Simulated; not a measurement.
# Ag3Fe3Se6, r2SCAN: a self-consistent calculation at fixed positions

Program: an electronic-structure code (development build), plane waves with its own PAW datasets. The cell is a known structure type with other elements put in, then strained and with its atoms displaced. It was generated, and needn't be a real material.

## Input

Lengths are in Å, energies in eV and positions fractional. Keys for the starting density, mixing and convergence are left out.

```yaml
crystal:
  lattice:
    - [3.557749, 6.271197, 0.003199]
    - [-3.684873, 6.344592, 0.0339]
    - [-0.022985, 0.016036, 5.522746]
  atoms:
    - { symbol: Ag, position: [0.007182, 0.993028, 0.024377] }
    - { symbol: Fe, position: [0.513509, 0.470283, 0.499482] }
    - { symbol: Fe, position: [0.997833, 0.501752, 0.506481] }
    - { symbol: Fe, position: [0.477531, 0.031585, 0.482547] }
    - { symbol: Se, position: [0.148655, 0.681593, 0.757893] }
    - { symbol: Se, position: [0.187993, 0.131764, 0.764149] }
    - { symbol: Se, position: [0.678255, 0.160501, 0.737638] }
    - { symbol: Se, position: [0.834827, 0.31095, 0.280161] }
    - { symbol: Se, position: [0.33645, 0.857852, 0.238779] }
    - { symbol: Se, position: [0.820042, 0.824191, 0.275562] }
    - { symbol: Ag, position: [0.338184, 0.344186, 0.280216] }
    - { symbol: Ag, position: [0.65595, 0.680212, 0.704569] }
kpoints:
  mp_grid: { grid: [3, 3, 3], shift: [0.0, 0.5, 0.0] }
magnetization:
  spin_polarized: false
scf:
  occupations: { method: methfessel_paxton, width: 0.0107 }
  lower_state_search: "off"
hamiltonian:
  pseudopotentials: { kind: paw }
  xc: r2scan
basis:
  ecutwfc: 500
```

## Result

- Free energy: -69130.2466 eV per cell, -5760.8539 eV per atom (its zero depends on the PAW datasets)
- Energy extrapolated to zero smearing: -69130.2465 eV per cell
- Valence electrons: 201
- k-points at the start of the run: 14
- Spin: not polarised

Electrons near each atom are the smooth valence density's integral over a sphere (radii in Å: Ag 1.40, Fe 1.40, Se 1.40). The spheres may overlap, only waves up to 11 Å⁻¹ are summed, and the values aren't ionic charges.

| Atom | Electrons |
|---|---|
| Ag 1 | 18.43 |
| Fe 2 | 15.79 |
| Fe 3 | 15.64 |
| Fe 4 | 15.90 |
| Se 5 | 14.93 |
| Se 6 | 14.98 |
| Se 7 | 14.99 |
| Se 8 | 15.03 |
| Se 9 | 15.02 |
| Se 10 | 14.98 |
| Ag 11 | 18.27 |
| Ag 12 | 18.06 |

Long-wave Fourier components of the smooth valence density, as its integral over the cell times exp(-iG·r), in electrons:

| h k l | d, Å | Re | Im |
|---|---|---|---|
| 0 1 0 | 6.335 | 7.16 | -2.39 |
| 1 1 0 | 6.307 | -0.18 | 1.35 |
| 1 0 0 | 6.226 | -2.13 | -0.60 |
| 0 0 1 | 5.522 | -37.3 | -3.55 |
| 0 1 1 | 4.184 | 24.7 | 4.80 |
| 1 1 1 | 4.167 | 34.2 | -2.42 |
| 1 1 -1 | 4.143 | 27.4 | -3.43 |
| 0 1 -1 | 4.142 | 39.4 | 6.77 |
| 1 0 -1 | 4.140 | 33.2 | -9.56 |
| 1 0 1 | 4.123 | 27.3 | -7.19 |
| 1 2 0 | 3.668 | 7.10 | -16.0 |
| 1 -1 0 | 3.621 | 5.59 | -11.4 |
| 2 1 0 | 3.605 | 5.97 | 3.41 |
| 0 2 0 | 3.168 | 3.01 | 0.63 |

This state isn't known to be the ground state.
